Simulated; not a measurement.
# As6N10, revPBE: a self-consistent calculation at fixed positions

Program: an electronic-structure code (development build), plane waves with its own PAW datasets. The cell is a known structure type with other elements put in, at an estimated volume. It was generated, and needn't be a real material.

## Input

Lengths are in Å, energies in eV and positions fractional. Keys for the starting density, mixing and convergence are left out.

```yaml
crystal:
  lattice:
    - [4.269771, 3.067596, 0.0]
    - [4.269771, -3.067596, 0.0]
    - [-0.076081, -3.067596, -8.671599]
  atoms:
    - { symbol: As, position: [0.5182, 0.4818, 0.0] }
    - { symbol: As, position: [0.9818, 0.5182, 0.5] }
    - { symbol: As, position: [0.027, 0.936, 0.691] }
    - { symbol: As, position: [0.127, 0.336, 0.191] }
    - { symbol: As, position: [0.4614, 0.0726, 0.804] }
    - { symbol: As, position: [0.3766, 0.6574, 0.304] }
    - { symbol: "N", position: [0.737, 0.012, 0.731] }
    - { symbol: "N", position: [0.243, 0.006, 0.231] }
    - { symbol: "N", position: [0.02, 0.788, 0.55] }
    - { symbol: "N", position: [0.838, 0.47, 0.05] }
    - { symbol: "N", position: [0.423, 0.251, 0.934] }
    - { symbol: "N", position: [0.685, 0.489, 0.434] }
    - { symbol: "N", position: [0.346, 0.791, 0.853] }
    - { symbol: "N", position: [0.144, 0.493, 0.353] }
    - { symbol: "N", position: [0.143, 0.221, 0.652] }
    - { symbol: "N", position: [0.373, 0.491, 0.152] }
kpoints:
  mp_grid: { grid: [4, 4, 2], shift: [0.5, 0.5, 0.5] }
magnetization:
  spin_polarized: false
scf:
  occupations: { method: fermi_dirac }
  lower_state_search: "off"
hamiltonian:
  pseudopotentials: { kind: paw }
  xc: revpbe
total_charge: -1
basis:
  ecutwfc: 420
```

## Result

- Free energy: -32985.5017 eV per cell, -2061.5939 eV per atom (its zero depends on the PAW datasets)
- Energy extrapolated to zero smearing: -32985.4370 eV per cell
- Valence electrons: 141
- k-points at the start of the run: 16
- Spin: not polarised

Electrons near each atom are the smooth valence density's integral over a sphere (radii in Å: As 1.40, N 1.02). The spheres may overlap, only waves up to 11 Å⁻¹ are summed, and the values aren't ionic charges.

| Atom | Electrons |
|---|---|
| As 1 | 16.92 |
| As 2 | 16.92 |
| As 3 | 16.69 |
| As 4 | 16.69 |
| As 5 | 16.42 |
| As 6 | 16.42 |
| N 7 | 5.51 |
| N 8 | 5.51 |
| N 9 | 5.51 |
| N 10 | 5.51 |
| N 11 | 5.48 |
| N 12 | 5.48 |
| N 13 | 5.38 |
| N 14 | 5.38 |
| N 15 | 5.45 |
| N 16 | 5.45 |

Long-wave Fourier components of the smooth valence density, as its integral over the cell times exp(-iG·r), in electrons:

| h k l | d, Å | Re | Im |
|---|---|---|---|
| 0 1 0 | 4.795 | -20.7 | -3.20 |
| 1 0 -1 | 4.795 | -20.7 | -3.20 |
| 0 1 1 | 4.782 | -0.77 | 27.9 |
| 1 0 0 | 4.782 | 0.77 | -27.9 |
| 0 0 2 | 4.336 | -12.8 | -1.67 |
| 1 1 -1 | 3.844 | 20.1 | -0.97 |
| 1 1 1 | 3.817 | -5.78 | -3.28 |
| 0 1 -1 | 3.784 | -1.60 | -56.9 |
| 1 0 -2 | 3.784 | 1.59 | 56.9 |
| 0 1 2 | 3.765 | -48.4 | -2.72 |
| 1 0 1 | 3.765 | -48.4 | -2.72 |
| 1 -1 -1 | 3.068 | -12.0 | 0.00 |
| 1 -1 0 | 2.892 | 2.20 | -1.64 |
| 1 -1 -2 | 2.892 | -2.20 | -1.64 |

This state isn't known to be the ground state.
